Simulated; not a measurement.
# IrCe2Ge8, r2SCAN: a self-consistent calculation at fixed positions

Program: an electronic-structure code (development build), plane waves with its own PAW datasets. The cell is a known structure type with other elements put in, then strained and with its atoms displaced. It was generated, and needn't be a real material.

## Input

Lengths are in Å, energies in eV and positions fractional. Keys for the starting density, mixing and convergence are left out.

```yaml
crystal:
  lattice:
    - [4.278108, -0.005125, -0.081291]
    - [-0.005125, 4.261983, -0.040944]
    - [-0.212235, -0.106897, 11.119555]
  atoms:
    - { symbol: Ir, position: [0.006791, 0.008066, 0.505183] }
    - { symbol: Ce, position: [0.994305, 0.011171, 0.806491] }
    - { symbol: Ce, position: [0.9968, 0.995, 0.190565] }
    - { symbol: Ge, position: [0.494135, 0.996145, 0.996779] }
    - { symbol: Ge, position: [0.003635, 0.507061, 0.998025] }
    - { symbol: Ge, position: [0.998837, 0.492815, 0.623503] }
    - { symbol: Ge, position: [0.516329, 0.992499, 0.623474] }
    - { symbol: Ge, position: [0.995763, 0.507507, 0.37963] }
    - { symbol: Ge, position: [0.499407, 0.99917, 0.383856] }
    - { symbol: Ge, position: [0.513373, 0.494276, 0.806012] }
    - { symbol: Ge, position: [0.495506, 0.493449, 0.195047] }
kpoints:
  mp_grid: { grid: [4, 4, 2], shift: [0.0, 0.0, 0.5] }
magnetization:
  spin_polarized: false
scf:
  occupations: { method: fermi_dirac }
  lower_state_search: standard
hamiltonian:
  pseudopotentials: { kind: paw }
  xc: r2scan
basis:
  ecutwfc: 500
```

## Result

- Free energy: -59555.1115 eV per cell, -5414.1010 eV per atom (its zero depends on the PAW datasets)
- Energy extrapolated to zero smearing: -59554.9887 eV per cell
- Valence electrons: 153
- k-points at the start of the run: 16
- Spin: not polarised

Electrons near each atom are the smooth valence density's integral over a sphere (radii in Å: Ir 1.40, Ce 1.40, Ge 1.40). The spheres may overlap, only waves up to 11 Å⁻¹ are summed, and the values aren't ionic charges.

| Atom | Electrons |
|---|---|
| Ir 1 | 16.46 |
| Ce 2 | 9.48 |
| Ce 3 | 9.45 |
| Ge 4 | 12.92 |
| Ge 5 | 12.93 |
| Ge 6 | 13.14 |
| Ge 7 | 13.17 |
| Ge 8 | 13.06 |
| Ge 9 | 13.10 |
| Ge 10 | 12.92 |
| Ge 11 | 12.91 |

Long-wave Fourier components of the smooth valence density, as its integral over the cell times exp(-iG·r), in electrons:

| h k l | d, Å | Re | Im |
|---|---|---|---|
| 0 0 1 | 11.112 | -11.3 | 1.66 |
| 0 0 2 | 5.556 | 9.44 | -0.35 |
| 1 0 0 | 4.276 | 4.73 | 1.33 |
| 0 1 0 | 4.261 | 4.60 | -0.43 |
| 1 0 -1 | 4.043 | -13.1 | -1.09 |
| 0 1 -1 | 4.005 | -16.4 | -0.20 |
| 0 1 1 | 3.953 | -14.4 | 1.35 |
| 1 0 1 | 3.941 | -16.9 | -0.55 |
| 0 0 3 | 3.704 | 7.96 | 0.71 |
| 1 0 -2 | 3.453 | 18.2 | -0.61 |
| 0 1 -2 | 3.413 | 19.6 | 1.83 |
| 0 1 2 | 3.350 | 19.1 | 0.09 |
| 1 0 2 | 3.328 | 18.3 | -2.85 |
| 1 -1 0 | 3.023 | -19.6 | 0.04 |

This state isn't known to be the ground state.
